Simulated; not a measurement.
# SmS2Na, r2SCAN: a self-consistent calculation at fixed positions

Program: an electronic-structure code (development build), plane waves with its own PAW datasets. The cell is a known structure type with other elements put in, at an estimated volume. It was generated, and needn't be a real material.

## Input

Lengths are in Å, energies in eV and positions fractional. Keys for the starting density, mixing and convergence are left out.

```yaml
crystal:
  lattice:
    - [4.019217, 0.0, 0.0]
    - [-2.009609, 3.480748, 0.0]
    - [0.0, -2.320495, 6.653029]
  atoms:
    - { symbol: Sm, position: [0.0, 0.0, 0.0] }
    - { symbol: S, position: [0.259, 0.518, 0.777] }
    - { symbol: S, position: [0.741, 0.482, 0.223] }
    - { symbol: Na, position: [0.5, 0.0, 0.5] }
kpoints:
  mp_grid: { grid: [5, 6, 3], shift: [0.5, 0.5, 0.0] }
magnetization:
  spin_polarized: false
scf:
  occupations: { method: cold, width: 0.0908 }
  lower_state_search: standard
hamiltonian:
  pseudopotentials: { kind: paw }
  xc: r2scan
basis:
  ecutwfc: 500
```

## Result

- Free energy: -11561.2047 eV per cell, -2890.3012 eV per atom (its zero depends on the PAW datasets)
- Energy extrapolated to zero smearing: -11561.2133 eV per cell
- Valence electrons: 37
- k-points at the start of the run: 45
- Spin: not polarised

Electrons near each atom are the smooth valence density's integral over a sphere (radii in Å: Sm 1.40, S 1.32, Na 1.40). The spheres may overlap, only waves up to 11 Å⁻¹ are summed, and the values aren't ionic charges.

| Atom | Electrons |
|---|---|
| Sm 1 | 13.68 |
| S 2 | 5.42 |
| S 3 | 5.42 |
| Na 4 | 8.22 |

Long-wave Fourier components of the smooth valence density, as its integral over the cell times exp(-iG·r), in electrons:

| h k l | d, Å | Re | Im |
|---|---|---|---|
| 0 0 1 | 6.653 | 7.19 | 0.00 |
| 0 1 -1 | 3.429 | 2.30 | 0.00 |
| 1 -1 0 | 3.429 | 2.30 | 0.00 |
| 1 0 0 | 3.429 | 2.30 | 0.00 |
| 0 0 2 | 3.326 | 10.5 | 0.00 |
| 1 -1 1 | 3.287 | 10.1 | 0.00 |
| 0 1 0 | 3.287 | 10.1 | 0.00 |
| 1 0 -1 | 3.287 | 10.1 | 0.00 |
| 0 1 -2 | 2.855 | 19.5 | 0.00 |
| 1 0 1 | 2.855 | 19.5 | 0.00 |
| 1 -1 -1 | 2.855 | 19.5 | 0.00 |
| 0 1 1 | 2.623 | 0.06 | 0.00 |
| 1 -1 2 | 2.623 | 0.06 | 0.00 |
| 1 0 -2 | 2.623 | 0.06 | 0.00 |

This state isn't known to be the ground state.
